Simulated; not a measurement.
# O3CoNd, a composed functional +U: a self-consistent calculation at fixed positions

Program: an electronic-structure code (development build), plane waves with its own PAW datasets. The cell is disordered. It was generated, and needn't be a real material.

## Input

Lengths are in Å, energies in eV and positions fractional. Keys for the starting density, mixing and convergence are left out.

```yaml
crystal:
  lattice:
    - [3.811603, 0.40039, 0.272583]
    - [-0.372785, 3.954149, -0.380685]
    - [0.973841, 0.31449, 3.646831]
  atoms:
    - { symbol: O, position: [0.701331, 0.61126, 0.751523] }
    - { symbol: O, position: [0.293785, 0.753684, 0.839174] }
    - { symbol: O, position: [0.99421, 0.468365, 0.944048] }
    - { symbol: Co, position: [0.526918, 0.611128, 0.315629] }
    - { symbol: Nd, position: [0.986834, 0.100003, 0.433492] }
kpoints:
  mp_grid: { grid: [5, 5, 5], shift: [0.5, 0.5, 0.0] }
magnetization:
  spin_polarized: false
scf:
  occupations: { method: fermi_dirac }
hamiltonian:
  pseudopotentials: { kind: paw }
  xc:
    exchange: { pbe: { weight: 1.0, kappa: 0.552, mu: 0.2294 } }
    correlation: pbesol
  hubbard:
    projectors: all-electron-ortho-atomic
    sites:
      - { species: Co, l: d, u_eff: 3.66 }
      - { species: Nd, l: f, u_eff: 6.98 }
basis:
  ecutwfc: 420
```

## Result

- Free energy: -14162.9763 eV per cell, -2832.5953 eV per atom (its zero depends on the PAW datasets)
- Energy extrapolated to zero smearing: -14162.9104 eV per cell
- Valence electrons: 49
- k-points at the start of the run: 63
- Spin: not polarised

Electrons near each atom are the smooth valence density's integral over a sphere (radii in Å: O 0.95, Co 1.39, Nd 1.40). The spheres may overlap, only waves up to 11 Å⁻¹ are summed, and the values aren't ionic charges.

| Atom | Electrons |
|---|---|
| O 1 | 5.76 |
| O 2 | 5.70 |
| O 3 | 5.74 |
| Co 4 | 17.38 |
| Nd 5 | 11.81 |

Eigenvalues of the Hubbard occupation matrices (for one spin):

- Co 4 3d: 0.44 0.72 0.92 0.93 0.95
- Nd 5 4f: 0.01 0.01 0.01 0.01 0.01 0.77 0.98

Long-wave Fourier components of the smooth valence density, as the integral over the cell of the density times exp(-iG·r), in electrons:

| h k l | d, Å | Re | Im |
|---|---|---|---|
| 0 1 0 | 3.987 | -12.3 | 11.0 |
| 1 0 0 | 3.624 | -3.33 | 3.15 |
| 0 0 1 | 3.570 | -5.88 | -5.46 |
| 1 0 1 | 3.112 | 3.87 | 4.57 |
| 0 1 -1 | 2.710 | -4.29 | -0.79 |
| 1 1 0 | 2.703 | 11.0 | -18.0 |
| 1 -1 0 | 2.661 | 10.1 | 9.12 |
| 0 1 1 | 2.612 | -3.93 | 3.50 |
| 1 -1 1 | 2.476 | -5.14 | -15.8 |
| 1 1 1 | 2.432 | -12.4 | -3.73 |
| 1 0 -1 | 2.204 | 1.89 | -9.93 |
| 0 2 0 | 1.994 | 2.89 | -13.7 |
| 1 1 -1 | 1.956 | -2.39 | 9.50 |
| 1 -1 -1 | 1.903 | -15.0 | 6.25 |

This state isn't known to be the ground state. Spin polarisation was switched off, and a magnetic state may lie much lower.
